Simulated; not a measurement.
# Se2C2, PBE with spin-orbit coupling: a self-consistent calculation at fixed positions

Program: an electronic-structure code (development build), plane waves with its own PAW datasets. The cell is a known structure type with other elements put in, at an estimated volume. It was generated, and needn't be a real material.

## Input

Lengths are in Å, energies in eV and positions fractional. Keys for the starting density, mixing and convergence are left out.

```yaml
crystal:
  lattice:
    - [1.727055, 2.991346, 0.0]
    - [-1.727055, 2.991346, 0.0]
    - [0.0, -1.994231, 7.288173]
  atoms:
    - { symbol: Se, position: [0.6165, 0.6165, 0.8495] }
    - { symbol: Se, position: [0.8281, 0.8281, 0.4843] }
    - { symbol: C, position: [0.0, 0.0, 0.0] }
    - { symbol: C, position: [0.1114, 0.1114, 0.3342] }
kpoints:
  mp_grid: { grid: [6, 6, 3], shift: [0.0, 0.0, 0.5] }
magnetization:
  noncollinear: true
  spin_orbit: true
scf:
  occupations: { method: fermi_dirac }
hamiltonian:
  pseudopotentials: { kind: paw_fr }
  xc: pbe
basis:
  ecutwfc: 420
```

## Result

- Free energy: -11432.6847 eV per cell, -2858.1712 eV per atom (its zero depends on the PAW datasets)
- Energy extrapolated to zero smearing: -11432.6607 eV per cell
- Valence electrons: 40
- k-points at the start of the run: 34
- Spin: spinor wavefunctions, with every site's spin moment under 0.01 μB

Electrons near each atom are the smooth valence density's integral over a sphere (radii in Å: Se 1.40, C 1.06). The spheres may overlap, only waves up to 11 Å⁻¹ are summed, and the values aren't ionic charges.

| Atom | Electrons |
|---|---|
| Se 1 | 14.81 |
| Se 2 | 14.81 |
| C 3 | 3.21 |
| C 4 | 3.22 |

Long-wave Fourier components of the smooth valence density, as its integral over the cell times exp(-iG·r), in electrons:

| h k l | d, Å | Re | Im |
|---|---|---|---|
| 0 0 1 | 7.288 | -4.24 | 7.36 |
| 0 0 2 | 3.644 | 9.25 | 15.9 |
| 0 1 0 | 2.964 | 0.96 | 15.2 |
| 1 0 0 | 2.964 | 0.96 | 15.2 |
| 1 1 -1 | 2.964 | 0.96 | -15.2 |
| 0 1 -1 | 2.885 | -2.22 | 3.80 |
| 1 0 -1 | 2.885 | -2.22 | 3.80 |
| 1 1 0 | 2.885 | -2.22 | -3.80 |
| 0 1 1 | 2.624 | -13.3 | -11.8 |
| 1 0 1 | 2.624 | -13.3 | -11.8 |
| 1 1 -2 | 2.624 | -13.3 | 11.8 |
| 0 1 -2 | 2.469 | 14.2 | 11.3 |
| 1 0 -2 | 2.469 | 14.2 | 11.3 |
| 1 1 1 | 2.469 | 14.2 | -11.3 |

This state isn't known to be the ground state.
